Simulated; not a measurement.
# Sb4O8, PBE with spin-orbit coupling: a self-consistent calculation at fixed positions

Program: an electronic-structure code (development build), plane waves with its own PAW datasets. The cell is strained, with displaced atoms. It was generated, and needn't be a real material.

## Input

Lengths are in Å, energies in eV and positions fractional. Keys for the starting density, mixing and convergence are left out.

```yaml
crystal:
  lattice:
    - [0.07633, 4.652254, -0.008148]
    - [5.883144, -2.230943, -0.0547]
    - [1.383091, 0.030193, -5.138588]
  atoms:
    - { symbol: Sb, position: [0.505182, 0.488105, 0.002013] }
    - { symbol: Sb, position: [0.972839, 0.493218, 0.507346] }
    - { symbol: Sb, position: [0.304869, 0.000431, 0.771547] }
    - { symbol: Sb, position: [0.695458, 0.984179, 0.298808] }
    - { symbol: O, position: [0.25101, 0.373641, 0.330524] }
    - { symbol: O, position: [0.853368, 0.618698, 0.145449] }
    - { symbol: O, position: [0.744209, 0.592027, 0.706877] }
    - { symbol: O, position: [0.152165, 0.374512, 0.849372] }
    - { symbol: O, position: [0.520526, 0.19063, 0.043606] }
    - { symbol: O, position: [0.323353, 0.80326, 0.475876] }
    - { symbol: O, position: [0.489618, 0.791622, 0.964255] }
    - { symbol: O, position: [0.695563, 0.185815, 0.539169] }
kpoints:
  mp_grid: { grid: [4, 3, 4], shift: [0.0, 0.0, 0.0] }
magnetization:
  noncollinear: true
  spin_orbit: true
scf:
  occupations: { method: fermi_dirac }
hamiltonian:
  pseudopotentials: { kind: paw_fr }
  xc: pbe
basis:
  ecutwfc: 420
```

## Result

- Free energy: -30478.5485 eV per cell, -2539.8790 eV per atom (its zero depends on the PAW datasets)
- Energy extrapolated to zero smearing: -30478.5485 eV per cell
- Valence electrons: 108
- k-points at the start of the run: 26
- Spin: spinor wavefunctions, with every site's spin moment under 0.01 μB

Electrons near each atom are the smooth valence density's integral over a sphere (radii in Å: Sb 1.40, O 0.95). The spheres may overlap, only waves up to 11 Å⁻¹ are summed, and the values aren't ionic charges.

| Atom | Electrons |
|---|---|
| Sb 1 | 15.33 |
| Sb 2 | 14.00 |
| Sb 3 | 13.42 |
| Sb 4 | 13.67 |
| O 5 | 5.78 |
| O 6 | 5.84 |
| O 7 | 6.02 |
| O 8 | 5.83 |
| O 9 | 5.92 |
| O 10 | 5.91 |
| O 11 | 5.90 |
| O 12 | 5.93 |

Long-wave Fourier components of the smooth valence density, as its integral over the cell times exp(-iG·r), in electrons:

| h k l | d, Å | Re | Im |
|---|---|---|---|
| 0 1 0 | 5.700 | -9.07 | -1.02 |
| 0 0 1 | 5.125 | 0.47 | 1.67 |
| 0 1 1 | 4.454 | -3.62 | -0.46 |
| 1 0 0 | 4.353 | -15.9 | 2.59 |
| 1 -1 0 | 4.261 | -12.3 | -1.47 |
| 1 0 1 | 3.505 | -7.10 | -3.66 |
| 1 -1 -1 | 3.446 | 8.20 | -3.30 |
| 0 1 -1 | 3.385 | -3.83 | 1.18 |
| 1 0 -1 | 3.157 | -32.1 | -4.08 |
| 1 -1 1 | 3.129 | 35.7 | -6.40 |
| 1 1 0 | 2.988 | -16.3 | -2.77 |
| 1 -2 0 | 2.900 | -15.6 | 4.26 |
| 1 1 1 | 2.861 | 27.6 | -0.67 |
| 0 2 0 | 2.850 | 22.0 | 2.78 |

This state isn't known to be the ground state.
